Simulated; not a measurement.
# PtSnHfLi2N2O6, a composed functional: a self-consistent calculation at fixed positions

Program: an electronic-structure code (development build), plane waves with its own PAW datasets. The cell is a stack of two films. It was generated, and needn't be a real material.

## Input

Lengths are in Å, energies in eV and positions fractional. Keys for the starting density, mixing and convergence are left out.

```yaml
crystal:
  lattice:
    - [4.537667, 0.074029, 0.057251]
    - [-2.332943, -4.046418, -0.071439]
    - [0.114217, 0.098628, 9.115843]
  atoms:
    - { symbol: Pt, position: [0.703726, 0.303674, 0.283132] }
    - { symbol: Sn, position: [0.371614, 0.627895, 0.093977] }
    - { symbol: Hf, position: [0.033882, 0.960188, 0.191088] }
    - { symbol: Li, position: [0.423546, 0.801739, 0.604648] }
    - { symbol: Li, position: [0.107298, 0.142087, 0.892346] }
    - { symbol: "N", position: [0.096132, 0.136442, 0.464228] }
    - { symbol: "N", position: [0.765258, 0.481876, 0.751345] }
    - { symbol: O, position: [0.102699, 0.626618, 0.458017] }
    - { symbol: O, position: [0.57879, 0.129977, 0.459071] }
    - { symbol: O, position: [0.607127, 0.652947, 0.459333] }
    - { symbol: O, position: [0.764384, 0.984494, 0.750621] }
    - { symbol: O, position: [0.277122, 0.46496, 0.753986] }
    - { symbol: O, position: [0.268514, 0.976465, 0.749052] }
kpoints:
  mp_grid: { grid: [5, 5, 2], shift: [0.0, 0.5, 0.0] }
magnetization:
  spin_polarized: false
scf:
  occupations: { method: fermi_dirac }
  lower_state_search: "off"
hamiltonian:
  pseudopotentials: { kind: paw }
  xc: { exchange: { slater: 0.36, b88: 0.64 }, correlation: pbe }
basis:
  ecutwfc: 420
```

## Result

- Free energy: -38505.6580 eV per cell, -2961.9737 eV per atom (its zero depends on the PAW datasets)
- Energy extrapolated to zero smearing: -38505.4500 eV per cell
- Valence electrons: 110
- k-points at the start of the run: 26
- Spin: not polarised

Electrons near each atom are the smooth valence density's integral over a sphere (radii in Å: Pt 1.40, Sn 1.40, Hf 1.40, Li 1.40, N 1.02, O 0.95). The spheres may overlap, only waves up to 11 Å⁻¹ are summed, and the values aren't ionic charges.

| Atom | Electrons |
|---|---|
| Pt 1 | 17.39 |
| Sn 2 | 12.34 |
| Hf 3 | 24.02 |
| Li 4 | 5.00 |
| Li 5 | 4.16 |
| N 6 | 4.10 |
| N 7 | 3.99 |
| O 8 | 5.28 |
| O 9 | 5.56 |
| O 10 | 5.26 |
| O 11 | 5.24 |
| O 12 | 5.25 |
| O 13 | 5.26 |

Long-wave Fourier components of the smooth valence density, as its integral over the cell times exp(-iG·r), in electrons:

| h k l | d, Å | Re | Im |
|---|---|---|---|
| 0 0 1 | 9.112 | -5.21 | -26.5 |
| 0 0 2 | 4.556 | -26.0 | -8.86 |
| 0 1 0 | 4.007 | 11.2 | 0.86 |
| 1 -1 0 | 4.002 | 7.09 | -3.77 |
| 1 0 0 | 3.894 | 6.97 | -1.97 |
| 1 -1 1 | 3.708 | -0.31 | 0.96 |
| 0 1 -1 | 3.697 | 5.82 | 13.0 |
| 0 1 1 | 3.640 | 0.08 | -1.36 |
| 1 -1 -1 | 3.622 | 24.0 | 9.91 |
| 1 0 1 | 3.595 | 12.7 | -20.7 |
| 1 0 -1 | 3.567 | -0.79 | 0.80 |
| 1 -1 2 | 3.056 | 0.43 | 2.89 |
| 0 1 -2 | 3.041 | -27.7 | 17.4 |
| 0 0 3 | 3.037 | -23.5 | -14.8 |

This state isn't known to be the ground state.
